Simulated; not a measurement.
# Ca2Ga4, PBE: a self-consistent calculation at fixed positions

Program: an electronic-structure code (development build), plane waves with its own PAW datasets. The cell is a known structure type with other elements put in, at an estimated volume. It was generated, and needn't be a real material.

## Input

Lengths are in Å, energies in eV and positions fractional. Keys for the starting density, mixing and convergence are left out.

```yaml
crystal:
  lattice:
    - [0.0, 4.161878, 4.161878]
    - [4.161878, 0.0, 4.161878]
    - [4.161878, 4.161878, 0.0]
  atoms:
    - { symbol: Ca, position: [0.125, 0.125, 0.125] }
    - { symbol: Ca, position: [0.875, 0.875, 0.875] }
    - { symbol: Ga, position: [0.5, 0.5, 0.5] }
    - { symbol: Ga, position: [0.0, 0.5, 0.5] }
    - { symbol: Ga, position: [0.5, 0.5, 0.0] }
    - { symbol: Ga, position: [0.5, 0.0, 0.5] }
kpoints:
  mp_grid: { grid: [4, 4, 4], shift: [0.0, 0.0, 0.0] }
magnetization:
  spin_polarized: false
scf:
  occupations: { method: gaussian, width: 0.0696 }
  lower_state_search: "off"
hamiltonian:
  pseudopotentials: { kind: paw }
  xc: pbe
basis:
  ecutwfc: 420
```

## Result

- Free energy: -18768.1553 eV per cell, -3128.0259 eV per atom (its zero depends on the PAW datasets)
- Energy extrapolated to zero smearing: -18768.1449 eV per cell
- Valence electrons: 72
- k-points at the start of the run: 8
- Spin: not polarised

Electrons near each atom are the smooth valence density's integral over a sphere (radii in Å: Ca 1.40, Ga 1.40). The spheres may overlap, only waves up to 11 Å⁻¹ are summed, and the values aren't ionic charges.

| Atom | Electrons |
|---|---|
| Ca 1 | 8.31 |
| Ca 2 | 8.31 |
| Ga 3 | 11.85 |
| Ga 4 | 11.85 |
| Ga 5 | 11.85 |
| Ga 6 | 11.85 |

Long-wave Fourier components of the smooth valence density, as the integral over the cell of the density times exp(-iG·r), in electrons:

| h k l | d, Å | Re | Im |
|---|---|---|---|
| 0 0 1 | 4.806 | -11.5 | 0.00 |
| 0 1 0 | 4.806 | -11.5 | 0.00 |
| 1 0 0 | 4.806 | -11.5 | 0.00 |
| 1 1 1 | 4.806 | 11.5 | 0.00 |
| 1 2 1 | 2.943 | -10.9 | 0.00 |
| 2 1 1 | 2.943 | -10.9 | 0.00 |
| 0 1 -1 | 2.943 | 10.9 | 0.00 |
| 1 0 -1 | 2.943 | 10.9 | 0.00 |
| 1 1 2 | 2.943 | -10.9 | 0.00 |
| 1 -1 0 | 2.943 | 10.9 | 0.00 |
| 0 1 2 | 2.510 | -23.0 | 0.00 |
| 0 2 1 | 2.510 | -23.0 | 0.00 |
| 1 0 2 | 2.510 | -23.0 | 0.00 |
| 1 1 -1 | 2.510 | 23.0 | 0.00 |

This state isn't known to be the ground state.
